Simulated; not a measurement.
# Cu2Ga2S4, r2SCAN +U with spin-orbit coupling: a self-consistent calculation at fixed positions

Program: an electronic-structure code (development build), plane waves with its own PAW datasets. The cell is strained, with displaced atoms. It was generated, and needn't be a real material.

## Input

Lengths are in Å, energies in eV and positions fractional. Keys for the starting density, mixing and convergence are left out.

```yaml
crystal:
  lattice:
    - [-0.038226, 5.438081, -0.046876]
    - [5.37317, -0.038226, -0.035598]
    - [2.702332, 2.745832, -5.270395]
  atoms:
    - { symbol: Cu, position: [0.011144, 0.967695, 0.99909], spin: 1, spin_axis: [0.41394, 0.4206, -0.80731] }
    - { symbol: Cu, position: [0.770914, 0.185489, 0.53149], spin: 1, spin_axis: [0.41394, 0.4206, -0.80731] }
    - { symbol: Ga, position: [0.524776, 0.466227, 0.972275] }
    - { symbol: Ga, position: [0.215868, 0.710471, 0.517586] }
    - { symbol: S, position: [0.29857, 0.400229, 0.779934] }
    - { symbol: S, position: [0.591922, 0.127673, 0.256094] }
    - { symbol: S, position: [0.863917, 0.919906, 0.748386] }
    - { symbol: S, position: [0.170523, 0.609916, 0.250158] }
kpoints:
  mp_grid: { grid: [4, 4, 4], shift: [0.5, 0.5, 0.0] }
magnetization:
  noncollinear: true
  spin_orbit: true
scf:
  occupations: { method: fermi_dirac }
hamiltonian:
  pseudopotentials: { kind: paw_fr }
  xc: r2scan
  hubbard:
    projectors: all-electron-ortho-atomic
    sites: [{ species: Cu, l: d, u_eff: 5.49 }]
basis:
  ecutwfc: 500
```

## Result

- Free energy: -24458.4967 eV per cell, -3057.3121 eV per atom (its zero depends on the PAW datasets)
- Energy extrapolated to zero smearing: -24458.4967 eV per cell
- Valence electrons: 88
- k-points at the start of the run: 64
- Spin: spinor wavefunctions, with every site's spin moment under 0.01 μB

Electrons near each atom are the smooth valence density's integral over a sphere (radii in Å: Cu 1.40, Ga 1.40, S 1.32). The spheres may overlap, only waves up to 11 Å⁻¹ are summed, and the values aren't ionic charges.

| Atom | Electrons |
|---|---|
| Cu 1 | 18.72 |
| Cu 2 | 19.10 |
| Ga 3 | 12.28 |
| Ga 4 | 12.53 |
| S 5 | 5.64 |
| S 6 | 5.47 |
| S 7 | 6.10 |
| S 8 | 5.53 |

Eigenvalues of the Hubbard occupation matrices (spin and orbital together):

- Cu 1 3d: 0.98 0.98 0.98 0.98 0.99 0.99 0.99 0.99 0.99 0.99
- Cu 2 3d: 0.97 0.97 0.97 0.97 0.98 0.98 0.99 0.99 1.00 1.00

Long-wave Fourier components of the smooth valence density, as the integral over the cell of the density times exp(-iG·r), in electrons:

| h k l | d, Å | Re | Im |
|---|---|---|---|
| 0 0 1 | 5.228 | 0.89 | 6.49 |
| 1 0 1 | 4.859 | -1.37 | -4.18 |
| 0 1 1 | 4.805 | 3.73 | 5.56 |
| 1 0 0 | 4.790 | 10.7 | 4.29 |
| 0 1 0 | 4.753 | 9.97 | -4.63 |
| 1 -1 0 | 3.849 | 0.45 | 4.60 |
| 1 1 1 | 3.794 | 0.23 | -0.10 |
| 1 -1 1 | 3.104 | 41.6 | -6.44 |
| 1 1 2 | 3.103 | 45.8 | -5.03 |
| 1 -1 -1 | 3.096 | 47.8 | -22.8 |
| 1 1 0 | 3.040 | 45.6 | 21.0 |
| 1 0 2 | 2.958 | 14.0 | 1.86 |
| 0 1 2 | 2.942 | 7.08 | -7.63 |
| 1 0 -1 | 2.911 | 4.41 | -6.44 |

This state isn't known to be the ground state.
